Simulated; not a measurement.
# B2N3Ce3Ni2, PBE: a self-consistent calculation at fixed positions

Program: an electronic-structure code (development build), plane waves with its own PAW datasets. The cell matches entry 1510978 of the Crystallography Open Database, at 0.974 times its volume per atom.

## Input

Lengths are in Å, energies in eV and positions fractional. Keys for the starting density, mixing and convergence are left out.

```yaml
crystal:
  lattice:
    - [0.0, 3.549796, 0.0]
    - [3.549796, 0.0, 0.0]
    - [1.774898, 1.774898, -10.051166]
  atoms:
    - { symbol: B, position: [0.19767, 0.19767, 0.60466] }
    - { symbol: B, position: [0.80233, 0.80233, 0.39534] }
    - { symbol: "N", position: [0.11431, 0.11431, 0.77138] }
    - { symbol: "N", position: [0.88569, 0.88569, 0.22862] }
    - { symbol: Ce, position: [0.37306, 0.37306, 0.25388] }
    - { symbol: Ce, position: [0.62694, 0.62694, 0.74612] }
    - { symbol: "N", position: [0.5, 0.5, 0.0] }
    - { symbol: Ce, position: [0.0, 0.0, 0.0] }
    - { symbol: Ni, position: [0.25, 0.75, 0.5] }
    - { symbol: Ni, position: [0.75, 0.25, 0.5] }
kpoints:
  mp_grid: { grid: [5, 5, 2], shift: [0.5, 0.5, 0.0] }
magnetization:
  spin_polarized: false
scf:
  occupations: { method: fermi_dirac }
  lower_state_search: "off"
hamiltonian:
  pseudopotentials: { kind: paw }
  xc: pbe
basis:
  ecutwfc: 420
```

## Result

- Free energy: -32880.6719 eV per cell, -3288.0672 eV per atom (its zero depends on the PAW datasets)
- Energy extrapolated to zero smearing: -32880.4798 eV per cell
- Valence electrons: 93
- k-points at the start of the run: 18
- Spin: not polarised

Electrons near each atom are the smooth valence density's integral over a sphere (radii in Å: B 1.15, N 1.02, Ce 1.40, Ni 1.38). The spheres may overlap, only waves up to 11 Å⁻¹ are summed, and the values aren't ionic charges.

| Atom | Electrons |
|---|---|
| B 1 | 3.16 |
| B 2 | 3.16 |
| N 3 | 4.94 |
| N 4 | 4.94 |
| Ce 5 | 9.49 |
| Ce 6 | 9.49 |
| N 7 | 4.80 |
| Ce 8 | 9.56 |
| Ni 9 | 18.37 |
| Ni 10 | 18.37 |

Long-wave Fourier components of the smooth valence density, as its integral over the cell times exp(-iG·r), in electrons:

| h k l | d, Å | Re | Im |
|---|---|---|---|
| 0 0 1 | 10.051 | -22.9 | 0.00 |
| 0 0 2 | 5.026 | 21.2 | 0.00 |
| 0 1 0 | 3.496 | 0.68 | 0.00 |
| 0 1 1 | 3.496 | 0.68 | 0.00 |
| 1 0 0 | 3.496 | 0.68 | 0.00 |
| 1 0 1 | 3.496 | 0.68 | 0.00 |
| 0 0 3 | 3.350 | -20.3 | 0.00 |
| 0 1 2 | 3.137 | 2.28 | 0.00 |
| 0 1 -1 | 3.137 | 2.28 | 0.00 |
| 1 0 2 | 3.137 | 2.28 | 0.00 |
| 1 0 -1 | 3.137 | 2.28 | 0.00 |
| 0 1 3 | 2.661 | 1.88 | 0.00 |
| 0 1 -2 | 2.661 | 1.88 | 0.00 |
| 1 0 3 | 2.661 | 1.88 | 0.00 |

This state isn't known to be the ground state.
